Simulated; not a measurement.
# Mg4Na4Sb4, a composed functional: a self-consistent calculation at fixed positions

Program: an electronic-structure code (development build), plane waves with its own PAW datasets. The cell is a slab in vacuum. It was generated, and needn't be a real material.

## Input

Lengths are in Å, energies in eV and positions fractional. Keys for the starting density, mixing and convergence are left out.

```yaml
crystal:
  lattice:
    - [4.672149, 0.0, 0.0]
    - [0.049257, 4.656319, 0.0]
    - [0.0, 0.0, 30.36398951]
  atoms:
    - { symbol: Mg, position: [0.98197, 0.060412, 0.37702508] }
    - { symbol: Mg, position: [0.958367, 0.039571, 0.63113567] }
    - { symbol: Mg, position: [0.444317, 0.567518, 0.38033968] }
    - { symbol: Mg, position: [0.546515, 0.546948, 0.61783592] }
    - { symbol: Na, position: [0.481946, 0.019316, 0.27993686] }
    - { symbol: Na, position: [0.577071, 0.077489, 0.54107635] }
    - { symbol: Na, position: [0.031581, 0.48078, 0.46888641] }
    - { symbol: Na, position: [0.976439, 0.565413, 0.72006314] }
    - { symbol: Sb, position: [0.565928, 0.966636, 0.44567558] }
    - { symbol: Sb, position: [0.525732, 0.020219, 0.6929959] }
    - { symbol: Sb, position: [0.016691, 0.453179, 0.32077504] }
    - { symbol: Sb, position: [0.919848, 0.573427, 0.5793476] }
kpoints:
  mp_grid: { grid: [4, 4, 1], shift: [0.0, 0.5, 0.0] }
magnetization:
  spin_polarized: false
scf:
  occupations: { method: fermi_dirac }
  lower_state_search: "off"
hamiltonian:
  pseudopotentials: { kind: paw }
  xc: { exchange: r2scan, correlation: pbe }
efield:
  axis: 3
  dipole_correction: true
  amplitude: -0.199
basis:
  ecutwfc: 500
```

## Result

- Free energy: -39658.4733 eV per cell, -3304.8728 eV per atom (its zero depends on the PAW datasets)
- Energy extrapolated to zero smearing: -39658.4677 eV per cell
- Valence electrons: 136
- k-points at the start of the run: 8
- Spin: not polarised

Electrons near each atom are the smooth valence density's integral over a sphere (radii in Å: Mg 1.40, Na 1.40, Sb 1.40). The spheres may overlap, only waves up to 11 Å⁻¹ are summed, and the values aren't ionic charges.

| Atom | Electrons |
|---|---|
| Mg 1 | 8.93 |
| Mg 2 | 8.92 |
| Mg 3 | 8.84 |
| Mg 4 | 9.35 |
| Na 5 | 8.12 |
| Na 6 | 8.27 |
| Na 7 | 8.19 |
| Na 8 | 8.16 |
| Sb 9 | 13.17 |
| Sb 10 | 13.13 |
| Sb 11 | 13.24 |
| Sb 12 | 13.51 |

Long-wave Fourier components of the smooth valence density, as its integral over the cell times exp(-iG·r), in electrons:

| h k l | d, Å | Re | Im |
|---|---|---|---|
| 0 0 1 | 30.364 | -88.1 | 3.54 |
| 0 0 2 | 15.182 | -0.52 | -2.23 |
| 0 0 3 | 10.121 | 39.8 | -1.13 |
| 0 0 4 | 7.591 | -17.9 | 1.32 |
| 0 0 5 | 6.073 | -4.73 | 0.00 |
| 0 0 6 | 5.061 | -6.17 | 3.50 |
| 1 0 0 | 4.672 | 0.88 | 16.3 |
| 0 1 0 | 4.656 | 1.30 | 1.15 |
| 1 0 1 | 4.617 | -12.2 | -15.1 |
| 1 0 -1 | 4.617 | 11.3 | -12.1 |
| 0 1 1 | 4.603 | -6.11 | 0.02 |
| 0 1 -1 | 4.603 | 6.93 | -3.48 |
| 1 0 2 | 4.465 | 11.5 | 9.66 |
| 1 0 -2 | 4.465 | -15.4 | 5.24 |

This state isn't known to be the ground state.
